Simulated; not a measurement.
# Cr2Y4N6, revPBE: a self-consistent calculation at fixed positions

Program: an electronic-structure code (development build), plane waves with its own PAW datasets. The cell is a known structure type with other elements put in, at an estimated volume. It was generated, and needn't be a real material.

## Input

Lengths are in Å, energies in eV and positions fractional. Keys for the starting density, mixing and convergence are left out.

```yaml
crystal:
  lattice:
    - [5.541758, 0.0, 0.0]
    - [2.50369, 5.126283, 0.0]
    - [2.363074, 0.944089, 5.775686]
  atoms:
    - { symbol: Cr, position: [0.14697, 0.44012, 0.80981] }
    - { symbol: Cr, position: [0.85303, 0.55988, 0.19019] }
    - { symbol: "Y", position: [0.58797, 0.68437, 0.67601] }
    - { symbol: "Y", position: [0.41203, 0.31563, 0.32399] }
    - { symbol: "Y", position: [0.15483, 0.95071, 0.19622] }
    - { symbol: "Y", position: [0.84517, 0.04929, 0.80378] }
    - { symbol: "N", position: [0.3941, 0.1319, 0.7533] }
    - { symbol: "N", position: [0.6059, 0.8681, 0.2467] }
    - { symbol: "N", position: [0.0949, 0.6718, 0.5725] }
    - { symbol: "N", position: [0.9051, 0.3282, 0.4275] }
    - { symbol: "N", position: [0.1901, 0.604, 0.0074] }
    - { symbol: "N", position: [0.8099, 0.396, 0.9926] }
kpoints:
  mp_grid: { grid: [4, 4, 3], shift: [0.5, 0.0, 0.5] }
magnetization:
  spin_polarized: false
scf:
  occupations: { method: fermi_dirac }
  lower_state_search: "off"
hamiltonian:
  pseudopotentials: { kind: paw }
  xc: revpbe
basis:
  ecutwfc: 420
```

## Result

- Free energy: -24499.5157 eV per cell, -2041.6263 eV per atom (its zero depends on the PAW datasets)
- Energy extrapolated to zero smearing: -24499.4252 eV per cell
- Valence electrons: 102
- k-points at the start of the run: 24
- Spin: not polarised

Electrons near each atom are the smooth valence density's integral over a sphere (radii in Å: Cr 1.40, Y 1.40, N 1.02). The spheres may overlap, only waves up to 11 Å⁻¹ are summed, and the values aren't ionic charges.

| Atom | Electrons |
|---|---|
| Cr 1 | 15.54 |
| Cr 2 | 15.54 |
| Y 3 | 8.96 |
| Y 4 | 8.96 |
| Y 5 | 8.96 |
| Y 6 | 8.96 |
| N 7 | 4.93 |
| N 8 | 4.93 |
| N 9 | 4.98 |
| N 10 | 4.98 |
| N 11 | 4.96 |
| N 12 | 4.96 |

Long-wave Fourier components of the smooth valence density, as its integral over the cell times exp(-iG·r), in electrons:

| h k l | d, Å | Re | Im |
|---|---|---|---|
| 0 0 1 | 5.776 | 8.10 | 0.00 |
| 0 1 0 | 5.059 | -18.4 | 0.00 |
| 1 0 0 | 4.775 | 13.2 | 0.00 |
| 1 1 1 | 4.441 | -12.1 | 0.00 |
| 1 1 0 | 4.371 | -14.9 | 0.00 |
| 1 0 1 | 4.333 | 15.3 | 0.00 |
| 0 1 1 | 4.152 | -0.33 | 0.00 |
| 0 1 -1 | 3.534 | -6.99 | 0.00 |
| 1 0 -1 | 3.255 | 1.76 | 0.00 |
| 1 1 2 | 3.029 | 2.20 | 0.00 |
| 1 -1 0 | 2.968 | -6.05 | 0.00 |
| 1 1 -1 | 2.963 | 8.34 | 0.00 |
| 0 0 2 | 2.888 | -23.1 | 0.00 |
| 1 0 2 | 2.856 | 9.41 | 0.00 |

This state isn't known to be the ground state.
